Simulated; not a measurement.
# Si2Tm2Cu2, PBE +U: a self-consistent calculation at fixed positions

Program: an electronic-structure code (development build), plane waves with its own PAW datasets. The cell is strained, with displaced atoms. It was generated, and needn't be a real material.

## Input

Lengths are in Å, energies in eV and positions fractional. Keys for the starting density, mixing and convergence are left out.

```yaml
crystal:
  lattice:
    - [4.118871, 8.6e-05, 0.00163]
    - [-2.059361, 3.546767, 0.000958]
    - [0.002829, 0.003551, 7.143865]
  atoms:
    - { symbol: Si, position: [0.319908, 0.660342, 0.749021] }
    - { symbol: Si, position: [0.660706, 0.329334, 0.243734] }
    - { symbol: Tm, position: [0.993334, 0.989757, 0.001413] }
    - { symbol: Tm, position: [0.991325, 0.001561, 0.502964] }
    - { symbol: Cu, position: [0.347086, 0.680747, 0.244667] }
    - { symbol: Cu, position: [0.665502, 0.336076, 0.757882] }
kpoints:
  mp_grid: { grid: [5, 5, 3], shift: [0.0, 0.0, 0.0] }
magnetization:
  spin_polarized: false
scf:
  occupations: { method: fermi_dirac }
hamiltonian:
  pseudopotentials: { kind: paw }
  xc: pbe
  hubbard: { projectors: atomic, sites: [{ species: Tm, l: f, u_eff: 2.27 }] }
basis:
  ecutwfc: 420
```

## Result

- Free energy: -40345.2400 eV per cell, -6724.2067 eV per atom (its zero depends on the PAW datasets)
- Energy extrapolated to zero smearing: -40345.0314 eV per cell
- Valence electrons: 92
- k-points at the start of the run: 38
- Spin: not polarised

Electrons near each atom are the smooth valence density's integral over a sphere (radii in Å: Si 1.40, Tm 1.40, Cu 1.40). The spheres may overlap, only waves up to 11 Å⁻¹ are summed, and the values aren't ionic charges.

| Atom | Electrons |
|---|---|
| Si 1 | 3.54 |
| Si 2 | 3.54 |
| Tm 3 | 21.02 |
| Tm 4 | 20.98 |
| Cu 5 | 18.84 |
| Cu 6 | 18.84 |

Eigenvalues of the Hubbard occupation matrices (for one spin):

- Tm 3 4f: 0.48 0.96 0.97 0.98 0.99 0.99 0.99
- Tm 4 4f: 0.47 0.96 0.97 0.98 0.99 0.99 0.99

Long-wave Fourier components of the smooth valence density, as its integral over the cell times exp(-iG·r), in electrons:

| h k l | d, Å | Re | Im |
|---|---|---|---|
| 0 0 1 | 7.144 | 1.61 | 0.20 |
| 0 0 2 | 3.572 | 0.12 | -0.62 |
| 1 0 0 | 3.562 | 16.0 | 2.24 |
| 1 -1 0 | 3.562 | 17.5 | 0.47 |
| 0 1 0 | 3.547 | 18.2 | 1.66 |
| 1 0 1 | 3.189 | -23.5 | 1.39 |
| 1 -1 1 | 3.188 | 23.2 | -1.25 |
| 1 -1 -1 | 3.187 | -24.4 | -2.13 |
| 1 0 -1 | 3.186 | 22.2 | -1.23 |
| 0 1 1 | 3.178 | 23.4 | -0.34 |
| 0 1 -1 | 3.176 | -24.7 | 2.28 |
| 1 0 2 | 2.524 | 41.3 | -0.05 |
| 1 -1 2 | 2.522 | 43.7 | -0.19 |
| 1 -1 -2 | 2.522 | 39.8 | 1.68 |

This state isn't known to be the ground state.
